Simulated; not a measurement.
# Sn4Co4Er4, PBE: a self-consistent calculation at fixed positions

Program: an electronic-structure code (development build), plane waves with its own PAW datasets. The cell is strained, with displaced atoms. It was generated, and needn't be a real material.

## Input

Lengths are in Å, energies in eV and positions fractional. Keys for the starting density, mixing and convergence are left out.

```yaml
crystal:
  lattice:
    - [6.920391, -0.07085, 0.159332]
    - [-0.044853, 4.314795, -0.038045]
    - [0.167049, -0.063007, 7.231873]
  atoms:
    - { symbol: Sn, position: [0.753765, 0.24592, 0.6216] }
    - { symbol: Sn, position: [0.747408, 0.738219, 0.124711] }
    - { symbol: Sn, position: [0.267673, 0.255865, 0.879325] }
    - { symbol: Sn, position: [0.245288, 0.728083, 0.385918] }
    - { symbol: Co, position: [0.138082, 0.261313, 0.54459] }
    - { symbol: Co, position: [0.362097, 0.744633, 0.052666] }
    - { symbol: Co, position: [0.655399, 0.253475, 0.933599] }
    - { symbol: Co, position: [0.84836, 0.757206, 0.435462] }
    - { symbol: Er, position: [0.010862, 0.236696, 0.174508] }
    - { symbol: Er, position: [0.490342, 0.746817, 0.680192] }
    - { symbol: Er, position: [0.525003, 0.250434, 0.320536] }
    - { symbol: Er, position: [0.98261, 0.75169, 0.822664] }
kpoints:
  mp_grid: { grid: [3, 4, 3], shift: [0.0, 0.5, 0.0] }
magnetization:
  spin_polarized: false
scf:
  occupations: { method: fermi_dirac }
  lower_state_search: "off"
hamiltonian:
  pseudopotentials: { kind: paw }
  xc: pbe
basis:
  ecutwfc: 420
```

## Result

- Free energy: -92946.6568 eV per cell, -7745.5547 eV per atom (its zero depends on the PAW datasets)
- Energy extrapolated to zero smearing: -92945.5262 eV per cell
- Valence electrons: 212
- k-points at the start of the run: 18
- Spin: not polarised

Electrons near each atom are the smooth valence density's integral over a sphere (radii in Å: Sn 1.40, Co 1.39, Er 1.40). The spheres may overlap, only waves up to 11 Å⁻¹ are summed, and the values aren't ionic charges.

| Atom | Electrons |
|---|---|
| Sn 1 | 12.77 |
| Sn 2 | 12.76 |
| Sn 3 | 12.67 |
| Sn 4 | 12.68 |
| Co 5 | 16.74 |
| Co 6 | 16.71 |
| Co 7 | 16.82 |
| Co 8 | 16.80 |
| Er 9 | 20.24 |
| Er 10 | 20.25 |
| Er 11 | 20.22 |
| Er 12 | 20.22 |

Long-wave Fourier components of the smooth valence density, as its integral over the cell times exp(-iG·r), in electrons:

| h k l | d, Å | Re | Im |
|---|---|---|---|
| 0 0 1 | 7.225 | 0.05 | -0.20 |
| 1 0 0 | 6.914 | -0.51 | 4.72 |
| 1 0 1 | 5.114 | -3.32 | -1.84 |
| 1 0 -1 | 4.885 | -4.15 | 1.96 |
| 0 1 0 | 4.314 | -2.29 | -0.04 |
| 0 1 -1 | 3.732 | 13.8 | 0.93 |
| 1 -1 0 | 3.693 | 1.29 | 3.89 |
| 0 1 1 | 3.677 | -12.6 | -0.11 |
| 1 1 0 | 3.627 | 2.97 | 1.16 |
| 0 0 2 | 3.613 | 3.54 | 4.09 |
| 2 0 0 | 3.457 | 11.5 | 0.14 |
| 1 -1 1 | 3.341 | -9.02 | -4.94 |
| 1 0 2 | 3.264 | 4.68 | -4.66 |
| 1 1 1 | 3.255 | 11.8 | -1.97 |

This state isn't known to be the ground state.
